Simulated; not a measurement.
# Ge2Ta6C2, r2SCAN: a self-consistent calculation at fixed positions

Program: an electronic-structure code (development build), plane waves with its own PAW datasets. The cell is a known structure type with other elements put in, then strained and with its atoms displaced. It was generated, and needn't be a real material.

## Input

Lengths are in Å, energies in eV and positions fractional. Keys for the starting density, mixing and convergence are left out.

```yaml
crystal:
  lattice:
    - [0.024392, 5.736887, -0.005247]
    - [5.700137, 0.024392, 0.031377]
    - [2.838737, 2.884573, -4.31363]
  atoms:
    - { symbol: Ge, position: [0.716147, 0.271529, 0.498473] }
    - { symbol: Ge, position: [0.222364, 0.71494, 0.525155] }
    - { symbol: Ta, position: [0.67571, 0.194349, 0.048165] }
    - { symbol: Ta, position: [0.168696, 0.321301, 0.00454] }
    - { symbol: Ta, position: [0.311149, 0.793632, 0.972361] }
    - { symbol: Ta, position: [0.81058, 0.68328, 0.009095] }
    - { symbol: C, position: [0.042741, 0.031802, 0.965666] }
    - { symbol: C, position: [0.527304, 0.527518, 0.981834] }
    - { symbol: Ta, position: [0.272085, 0.259447, 0.48451] }
    - { symbol: Ta, position: [0.747202, 0.746036, 0.503162] }
kpoints:
  mp_grid: { grid: [4, 4, 4], shift: [0.0, 0.5, 0.5] }
magnetization:
  spin_polarized: false
scf:
  occupations: { method: methfessel_paxton, width: 0.0118 }
  lower_state_search: "off"
hamiltonian:
  pseudopotentials: { kind: paw }
  xc: r2scan
basis:
  ecutwfc: 500
```

## Result

- Free energy: -68774.1262 eV per cell, -6877.4126 eV per atom (its zero depends on the PAW datasets)
- Energy extrapolated to zero smearing: -68774.1261 eV per cell
- Valence electrons: 114
- k-points at the start of the run: 32
- Spin: not polarised

Electrons near each atom are the smooth valence density's integral over a sphere (radii in Å: Ge 1.40, Ta 1.40, C 1.06). The spheres may overlap, only waves up to 11 Å⁻¹ are summed, and the values aren't ionic charges.

| Atom | Electrons |
|---|---|
| Ge 1 | 13.47 |
| Ge 2 | 13.42 |
| Ta 3 | 11.70 |
| Ta 4 | 11.84 |
| Ta 5 | 11.87 |
| Ta 6 | 11.87 |
| C 7 | 4.36 |
| C 8 | 4.61 |
| Ta 9 | 11.62 |
| Ta 10 | 11.46 |

Long-wave Fourier components of the smooth valence density, as its integral over the cell times exp(-iG·r), in electrons:

| h k l | d, Å | Re | Im |
|---|---|---|---|
| 1 0 1 | 4.785 | 7.96 | 0.59 |
| 0 1 0 | 4.784 | -7.34 | 0.07 |
| 1 0 0 | 4.777 | -1.70 | -0.09 |
| 0 1 1 | 4.736 | -4.66 | 0.59 |
| 0 0 1 | 4.327 | 1.39 | 0.02 |
| 1 1 1 | 4.061 | -0.82 | -5.68 |
| 1 -1 0 | 4.026 | -4.53 | -3.45 |
| 1 1 0 | 2.970 | 6.59 | 3.66 |
| 1 -1 1 | 2.961 | 5.40 | 3.21 |
| 1 1 2 | 2.951 | 10.7 | 1.10 |
| 1 -1 -1 | 2.934 | 6.76 | 4.60 |
| 2 0 1 | 2.868 | 16.9 | 2.55 |
| 0 2 1 | 2.850 | 15.5 | -0.27 |
| 0 1 -1 | 2.585 | 6.46 | 0.72 |

This state isn't known to be the ground state.
